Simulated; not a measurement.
# Ag2AsKP4, a composed functional: a self-consistent calculation at fixed positions

Program: an electronic-structure code (development build), plane waves with its own PAW datasets. The cell is a known structure type with other elements put in, at an estimated volume. It was generated, and needn't be a real material.

## Input

Lengths are in Å, energies in eV and positions fractional. Keys for the starting density, mixing and convergence are left out.

```yaml
crystal:
  lattice:
    - [-3.297316, 3.297316, 3.955461]
    - [3.297316, -3.297316, 3.955461]
    - [3.297316, 3.297316, -3.955461]
  atoms:
    - { symbol: Ag, position: [0.25, 0.75, 0.5] }
    - { symbol: Ag, position: [0.75, 0.25, 0.5] }
    - { symbol: As, position: [0.0, 0.0, 0.0] }
    - { symbol: K, position: [0.5, 0.5, 0.0] }
    - { symbol: P, position: [0.0315, 0.6965, 0.0] }
    - { symbol: P, position: [0.3035, 0.3035, 0.335] }
    - { symbol: P, position: [0.6965, 0.0315, 0.0] }
    - { symbol: P, position: [0.9685, 0.9685, 0.665] }
kpoints:
  mp_grid: { grid: [2, 2, 2], shift: [0, 0, 0] }
magnetization:
  spin_polarized: false
scf:
  occupations: { method: fermi_dirac }
hamiltonian:
  pseudopotentials: { kind: paw }
  xc:
    exchange: pbe
    correlation: pbe
    exx: [{ coeff: 0.301, omega: 1.079 }, { coeff: 0.05 }]
basis:
  ecutwfc: 420
```

## Result

The hybrid ran on the mesh above. Its free energy and density were then corrected to a 4×4×4 mesh, by adding the change that a PBE run showed between the two meshes.

- Free energy: -24599.5673 eV per cell, -3074.9459 eV per atom (its zero depends on the PAW datasets)
- Valence electrons: 82
- k-points at the start of the run: 4
- Spin: not polarised

Electrons near each atom are the smooth valence density's integral over a sphere (radii in Å: Ag 1.40, As 1.40, K 1.40, P 1.39). The spheres may overlap, only waves up to 11 Å⁻¹ are summed, and the values aren't ionic charges.

| Atom | Electrons |
|---|---|
| Ag 1 | 18.03 |
| Ag 2 | 18.03 |
| As 3 | 16.33 |
| K 4 | 7.87 |
| P 5 | 5.04 |
| P 6 | 5.04 |
| P 7 | 5.04 |
| P 8 | 5.04 |

Long-wave Fourier components of the smooth valence density, as its integral over the cell times exp(-iG·r), in electrons:

| h k l | d, Å | Re | Im |
|---|---|---|---|
| 0 1 0 | 5.065 | 10.2 | 0.00 |
| 0 1 -1 | 5.065 | 10.2 | 0.00 |
| 1 0 0 | 5.065 | 10.2 | 0.00 |
| 1 0 -1 | 5.065 | 10.2 | 0.00 |
| 0 0 1 | 4.663 | -9.27 | 0.00 |
| 1 -1 0 | 4.663 | -9.27 | 0.00 |
| 1 1 -1 | 3.955 | -13.3 | 0.00 |
| 1 -1 1 | 3.297 | 38.7 | 0.00 |
| 1 -1 -1 | 3.297 | 38.7 | 0.00 |
| 0 2 -1 | 3.016 | 40.2 | -5.36 |
| 1 1 0 | 3.016 | 40.2 | 5.36 |
| 1 1 -2 | 3.016 | 40.2 | 5.36 |
| 2 0 -1 | 3.016 | 40.2 | -5.36 |
| 0 1 1 | 2.763 | 3.92 | 3.29 |

This state isn't known to be the ground state.
